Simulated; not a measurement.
# F2NaTl, PBE: a self-consistent calculation at fixed positions

Program: an electronic-structure code (development build), plane waves with its own PAW datasets. The cell is a known structure type with other elements put in, at an estimated volume. It was generated, and needn't be a real material.

## Input

Lengths are in Å, energies in eV and positions fractional. Keys for the starting density, mixing and convergence are left out.

```yaml
crystal:
  lattice:
    - [1.745504, 3.023297, 0.0]
    - [-1.745504, 3.023297, 0.0]
    - [0.0, -2.015531, 5.731507]
  atoms:
    - { symbol: F, position: [0.25, 0.25, 0.75] }
    - { symbol: F, position: [0.75, 0.75, 0.25] }
    - { symbol: Na, position: [0.5, 0.5, 0.5] }
    - { symbol: Tl, position: [0.0, 0.0, 0.0] }
kpoints:
  mp_grid: { grid: [6, 6, 3], shift: [0.5, 0.5, 0.5] }
magnetization:
  spin_polarized: false
scf:
  occupations: { method: fermi_dirac }
  lower_state_search: "off"
hamiltonian:
  pseudopotentials: { kind: paw }
  xc: pbe
basis:
  ecutwfc: 420
```

## Result

- Free energy: -14549.3949 eV per cell, -3637.3487 eV per atom (its zero depends on the PAW datasets)
- Energy extrapolated to zero smearing: -14549.3948 eV per cell
- Valence electrons: 36
- k-points at the start of the run: 33
- Spin: not polarised

Electrons near each atom are the smooth valence density's integral over a sphere (radii in Å: F 0.96, Na 1.40, Tl 1.40). The spheres may overlap, only waves up to 11 Å⁻¹ are summed, and the values aren't ionic charges.

| Atom | Electrons |
|---|---|
| F 1 | 6.71 |
| F 2 | 6.71 |
| Na 3 | 8.27 |
| Tl 4 | 11.32 |

Long-wave Fourier components of the smooth valence density, as its integral over the cell times exp(-iG·r), in electrons:

| h k l | d, Å | Re | Im |
|---|---|---|---|
| 0 0 1 | 5.731 | 2.67 | 0.00 |
| 0 1 0 | 2.978 | 0.28 | 0.00 |
| 1 0 0 | 2.978 | 0.28 | 0.00 |
| 1 1 -1 | 2.978 | 0.28 | 0.00 |
| 0 0 2 | 2.866 | 2.39 | 0.00 |
| 0 1 -1 | 2.852 | 2.36 | 0.00 |
| 1 0 -1 | 2.852 | 2.36 | 0.00 |
| 1 1 0 | 2.852 | 2.36 | 0.00 |
| 0 1 1 | 2.473 | 21.4 | 0.00 |
| 1 0 1 | 2.473 | 21.4 | 0.00 |
| 1 1 -2 | 2.473 | 21.4 | 0.00 |
| 0 1 -2 | 2.271 | -0.96 | 0.00 |
| 1 0 -2 | 2.271 | -0.96 | 0.00 |
| 1 1 1 | 2.271 | -0.96 | 0.00 |

This state isn't known to be the ground state.
